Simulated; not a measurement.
# LiBC4N4, a composed functional: a self-consistent calculation at fixed positions

Program: an electronic-structure code (development build), plane waves with its own PAW datasets. The cell is strained, with displaced atoms. It was generated, and needn't be a real material.

## Input

Lengths are in Å, energies in eV and positions fractional. Keys for the starting density, mixing and convergence are left out.

```yaml
crystal:
  lattice:
    - [5.483996, 0.002132, 0.021938]
    - [0.002132, 5.482878, 0.045557]
    - [0.021938, 0.045557, 5.508019]
  atoms:
    - { symbol: Li, position: [0.511472, 0.504644, 0.506555] }
    - { symbol: B, position: [0.989962, 0.00207, 0.006363] }
    - { symbol: C, position: [0.811467, 0.132539, 0.167977] }
    - { symbol: C, position: [0.168323, 0.161473, 0.846464] }
    - { symbol: C, position: [0.163351, 0.848401, 0.164636] }
    - { symbol: C, position: [0.834616, 0.836094, 0.853986] }
    - { symbol: "N", position: [0.718936, 0.270024, 0.290256] }
    - { symbol: "N", position: [0.283638, 0.283475, 0.706346] }
    - { symbol: "N", position: [0.289371, 0.732027, 0.275529] }
    - { symbol: "N", position: [0.716322, 0.694832, 0.714006] }
kpoints:
  mp_grid: { grid: [2, 2, 2], shift: [0, 0, 0] }
magnetization:
  spin_polarized: false
scf:
  occupations: { method: fermi_dirac, width: 0.0124 }
hamiltonian:
  pseudopotentials: { kind: paw }
  xc: { exchange: pbe, correlation: pbe, exx: { coeff: 0.166 } }
basis:
  ecutwfc: 420
```

## Result

The hybrid ran on the mesh above. Its free energy and density were then corrected to a 4×4×3 mesh, by adding the change that a PBE run showed between the two meshes.

- Free energy: -2898.9710 eV per cell, -289.8971 eV per atom (its zero depends on the PAW datasets)
- Valence electrons: 42
- k-points at the start of the run: 8
- Spin: not polarised

Electrons near each atom are the smooth valence density's integral over a sphere (radii in Å: Li 1.40, B 1.15, C 1.06, N 1.02). The spheres may overlap, only waves up to 11 Å⁻¹ are summed, and the values aren't ionic charges.

| Atom | Electrons |
|---|---|
| Li 1 | 3.23 |
| B 2 | 4.34 |
| C 3 | 4.92 |
| C 4 | 4.63 |
| C 5 | 4.96 |
| C 6 | 4.35 |
| N 7 | 5.34 |
| N 8 | 5.20 |
| N 9 | 5.39 |
| N 10 | 5.00 |

Long-wave Fourier components of the smooth valence density, as its integral over the cell times exp(-iG·r), in electrons:

| h k l | d, Å | Re | Im |
|---|---|---|---|
| 0 0 1 | 5.507 | 2.95 | -0.49 |
| 1 0 0 | 5.484 | 2.22 | 0.54 |
| 0 1 0 | 5.482 | 3.86 | 0.14 |
| 0 1 1 | 3.918 | 8.55 | -1.30 |
| 1 0 1 | 3.901 | 7.82 | -0.07 |
| 1 1 0 | 3.878 | 7.65 | -0.11 |
| 1 -1 0 | 3.876 | 7.52 | -0.48 |
| 1 0 -1 | 3.870 | 7.37 | -0.10 |
| 0 1 -1 | 3.854 | 7.65 | 2.76 |
| 1 1 1 | 3.197 | 1.57 | -18.1 |
| 1 -1 -1 | 3.179 | 0.36 | -18.6 |
| 1 -1 1 | 3.161 | 1.71 | 19.1 |
| 1 1 -1 | 3.145 | -0.11 | 19.3 |
| 0 0 2 | 2.754 | -11.3 | -0.47 |

This state isn't known to be the ground state.
